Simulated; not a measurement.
# SbSe4Na3, PBE: a self-consistent calculation at fixed positions

Program: an electronic-structure code (development build), plane waves with its own PAW datasets. The cell matches entry 7222865 of the Crystallography Open Database, at 1.021 times its volume per atom.

## Input

Lengths are in Å, energies in eV and positions fractional. Keys for the starting density, mixing and convergence are left out.

```yaml
crystal:
  lattice:
    - [-3.776868, 3.776868, 3.776868]
    - [3.776868, -3.776868, 3.776868]
    - [3.776868, 3.776868, -3.776868]
  atoms:
    - { symbol: Sb, position: [0.0, 0.0, 0.0] }
    - { symbol: Se, position: [0.3804, 0.3804, 0.3804] }
    - { symbol: Se, position: [0.6196, 0.0, 0.0] }
    - { symbol: Se, position: [0.0, 0.0, 0.6196] }
    - { symbol: Se, position: [0.0, 0.6196, 0.0] }
    - { symbol: Na, position: [0.0, 0.5, 0.5] }
    - { symbol: Na, position: [0.5, 0.0, 0.5] }
    - { symbol: Na, position: [0.5, 0.5, 0.0] }
kpoints:
  mp_grid: { grid: [4, 4, 4], shift: [0.5, 0.5, 0.5] }
magnetization:
  spin_polarized: false
scf:
  occupations: { method: fermi_dirac }
  lower_state_search: "off"
hamiltonian:
  pseudopotentials: { kind: paw }
  xc: pbe
basis:
  ecutwfc: 420
```

## Result

- Free energy: -32825.8572 eV per cell, -4103.2321 eV per atom (its zero depends on the PAW datasets)
- Energy extrapolated to zero smearing: -32825.8570 eV per cell
- Valence electrons: 106
- k-points at the start of the run: 6
- Spin: not polarised

Electrons near each atom are the smooth valence density's integral over a sphere (radii in Å: Sb 1.40, Se 1.40, Na 1.40). The spheres may overlap, only waves up to 11 Å⁻¹ are summed, and the values aren't ionic charges.

| Atom | Electrons |
|---|---|
| Sb 1 | 13.22 |
| Se 2 | 15.00 |
| Se 3 | 15.00 |
| Se 4 | 15.00 |
| Se 5 | 15.00 |
| Na 6 | 8.20 |
| Na 7 | 8.20 |
| Na 8 | 8.20 |

Long-wave Fourier components of the smooth valence density, as its integral over the cell times exp(-iG·r), in electrons:

| h k l | d, Å | Re | Im |
|---|---|---|---|
| 0 0 1 | 5.341 | 11.8 | 0.00 |
| 0 1 0 | 5.341 | 11.8 | 0.00 |
| 0 1 -1 | 5.341 | 11.8 | 0.00 |
| 1 0 0 | 5.341 | 11.8 | 0.00 |
| 1 0 -1 | 5.341 | 11.8 | 0.00 |
| 1 -1 0 | 5.341 | 11.8 | 0.00 |
| 1 1 -1 | 3.777 | -4.35 | 0.00 |
| 1 -1 1 | 3.777 | -4.35 | 0.00 |
| 1 -1 -1 | 3.777 | -4.35 | 0.00 |
| 0 1 1 | 3.084 | -2.14 | 26.4 |
| 0 1 -2 | 3.084 | -2.14 | 26.4 |
| 0 2 -1 | 3.084 | -2.14 | -26.4 |
| 1 0 1 | 3.084 | -2.14 | 26.4 |
| 1 0 -2 | 3.084 | -2.14 | 26.4 |

This state isn't known to be the ground state.
